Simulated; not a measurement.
# Lu7Te2Pd2I2NC5H3, r2SCAN: a self-consistent calculation at fixed positions

Program: an electronic-structure code (development build), plane waves with its own PAW datasets. The cell is a stack of two films. It was generated, and needn't be a real material.

## Input

Lengths are in Å, energies in eV and positions fractional. Keys for the starting density, mixing and convergence are left out.

```yaml
crystal:
  lattice:
    - [10.256748, -0.004313, -0.090282]
    - [0.769705, -4.141044, 0.018749]
    - [-0.102621, -0.070227, 11.471264]
  atoms:
    - { symbol: Lu, position: [0.343314, 0.437247, 0.330054] }
    - { symbol: Te, position: [0.183792, 0.033694, 0.480981] }
    - { symbol: Lu, position: [0.684579, 0.774331, 0.275974] }
    - { symbol: Lu, position: [0.270483, 0.955102, 0.112414] }
    - { symbol: Pd, position: [0.042112, 0.584924, 0.151874] }
    - { symbol: Pd, position: [0.726675, 0.25582, 0.424617] }
    - { symbol: Lu, position: [0.531564, 0.835353, 0.507685] }
    - { symbol: Lu, position: [0.011311, 0.096816, 0.287331] }
    - { symbol: Lu, position: [0.921724, 0.641208, 0.495202] }
    - { symbol: Lu, position: [0.847594, 0.208515, 0.076186] }
    - { symbol: Te, position: [0.53105, 0.342566, 0.136356] }
    - { symbol: I, position: [0.249495, 0.887147, 0.870354] }
    - { symbol: I, position: [0.929668, 0.555287, 0.886599] }
    - { symbol: "N", position: [0.706614, 0.547778, 0.716302] }
    - { symbol: C, position: [0.596131, 0.488135, 0.683604] }
    - { symbol: C, position: [0.753487, 0.43906, 0.838876] }
    - { symbol: C, position: [0.52952, 0.312234, 0.760062] }
    - { symbol: C, position: [0.698559, 0.261162, 0.922901] }
    - { symbol: H, position: [0.446327, 0.285626, 0.735576] }
    - { symbol: H, position: [0.008716, 0.983718, 0.640087] }
    - { symbol: C, position: [0.586136, 0.204639, 0.880457] }
    - { symbol: H, position: [0.541881, 0.076561, 0.947398] }
kpoints:
  mp_grid: { grid: [2, 4, 2], shift: [0.0, 0.0, 0.5] }
magnetization:
  spin_polarized: false
scf:
  occupations: { method: methfessel_paxton, width: 0.096 }
  lower_state_search: "off"
hamiltonian:
  pseudopotentials: { kind: paw }
  xc: r2scan
total_charge: 1
basis:
  ecutwfc: 500
```

## Result

- Free energy: -147923.1968 eV per cell, -6723.7817 eV per atom (its zero depends on the PAW datasets)
- Energy extrapolated to zero smearing: -147923.1969 eV per cell
- Valence electrons: 304
- k-points at the start of the run: 8
- Spin: not polarised

Electrons near each atom are the smooth valence density's integral over a sphere (radii in Å: Lu 1.40, Te 1.40, Pd 1.40, I 1.40, N 1.02, C 1.06, H 0.66). The spheres may overlap, only waves up to 11 Å⁻¹ are summed, and the values aren't ionic charges.

| Atom | Electrons |
|---|---|
| Lu 1 | 22.75 |
| Te 2 | 14.15 |
| Lu 3 | 22.87 |
| Lu 4 | 22.72 |
| Pd 5 | 17.37 |
| Pd 6 | 17.34 |
| Lu 7 | 22.71 |
| Lu 8 | 23.04 |
| Lu 9 | 22.62 |
| Lu 10 | 22.93 |
| Te 11 | 14.22 |
| I 12 | 15.10 |
| I 13 | 15.22 |
| N 14 | 5.36 |
| C 15 | 4.83 |
| C 16 | 4.31 |
| C 17 | 4.65 |
| C 18 | 4.72 |
| H 19 | 1.13 |
| H 20 | 0.55 |
| C 21 | 4.64 |
| H 22 | 0.89 |

Long-wave Fourier components of the smooth valence density, as its integral over the cell times exp(-iG·r), in electrons:

| h k l | d, Å | Re | Im |
|---|---|---|---|
| 0 0 1 | 11.469 | -10.6 | -86.0 |
| 1 0 0 | 10.082 | 16.0 | 21.4 |
| 1 0 -1 | 7.647 | 22.5 | -1.41 |
| 1 0 1 | 7.499 | 12.9 | -24.5 |
| 0 0 2 | 5.735 | 14.3 | 16.7 |
| 2 0 0 | 5.041 | -2.94 | 8.37 |
| 1 0 -2 | 5.027 | 12.0 | 8.42 |
| 1 0 2 | 4.943 | 2.96 | 8.60 |
| 2 0 -1 | 4.649 | -20.8 | 16.1 |
| 2 0 1 | 4.582 | -18.4 | 17.8 |
| 0 1 0 | 4.141 | 4.41 | 2.77 |
| 1 1 0 | 4.104 | 10.1 | -34.6 |
| 0 1 1 | 3.910 | -11.3 | -38.2 |
| 0 1 -1 | 3.879 | 16.5 | -14.0 |

This state isn't known to be the ground state.
